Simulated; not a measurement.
# Sr2O2, PBE: a self-consistent calculation at fixed positions

Program: an electronic-structure code (development build), plane waves with its own PAW datasets. The cell is strained, with displaced atoms. It was generated, and needn't be a real material.

## Input

Lengths are in Å, energies in eV and positions fractional. Keys for the starting density, mixing and convergence are left out.

```yaml
crystal:
  lattice:
    - [-2.606183, -0.083794, 2.575943]
    - [2.567603, 0.00016, 2.537362]
    - [0.083954, 5.052314, -0.083634]
  atoms:
    - { symbol: Sr, position: [0.96143, 0.989649, 0.965428] }
    - { symbol: Sr, position: [0.540908, 0.457228, 0.502668] }
    - { symbol: O, position: [0.985645, 0.993169, 0.491231] }
    - { symbol: O, position: [0.451843, 0.580616, 0.010742] }
kpoints:
  mp_grid: { grid: [5, 5, 4], shift: [0.0, 0.5, 0.5] }
magnetization:
  spin_polarized: false
scf:
  occupations: { method: fermi_dirac }
  lower_state_search: "off"
hamiltonian:
  pseudopotentials: { kind: paw }
  xc: pbe
basis:
  ecutwfc: 420
```

## Result

- Free energy: -8228.6758 eV per cell, -2057.1689 eV per atom (its zero depends on the PAW datasets)
- Energy extrapolated to zero smearing: -8228.6758 eV per cell
- Valence electrons: 32
- k-points at the start of the run: 50
- Spin: not polarised

Electrons near each atom are the smooth valence density's integral over a sphere (radii in Å: Sr 1.40, O 0.95). The spheres may overlap, only waves up to 11 Å⁻¹ are summed, and the values aren't ionic charges.

| Atom | Electrons |
|---|---|
| Sr 1 | 8.24 |
| Sr 2 | 8.19 |
| O 3 | 5.66 |
| O 4 | 5.64 |

Long-wave Fourier components of the smooth valence density, as its integral over the cell times exp(-iG·r), in electrons:

| h k l | d, Å | Re | Im |
|---|---|---|---|
| 0 0 1 | 5.048 | -0.17 | 0.97 |
| 1 0 0 | 3.661 | 0.24 | 1.76 |
| 0 1 0 | 3.610 | 0.86 | 1.58 |
| 1 0 -1 | 3.031 | 0.36 | -2.85 |
| 0 1 -1 | 2.937 | 0.25 | 2.57 |
| 0 1 1 | 2.936 | 0.49 | 4.43 |
| 1 0 1 | 2.901 | -0.46 | -0.92 |
| 1 -1 0 | 2.586 | 14.1 | 1.98 |
| 1 1 0 | 2.555 | 15.4 | 0.90 |
| 0 0 2 | 2.524 | 15.1 | 1.31 |
| 1 -1 -1 | 2.332 | -0.91 | 4.27 |
| 1 1 -1 | 2.311 | -0.04 | -0.65 |
| 1 -1 1 | 2.272 | -0.73 | 4.86 |
| 1 1 1 | 2.251 | -0.48 | -0.06 |

This state isn't known to be the ground state.
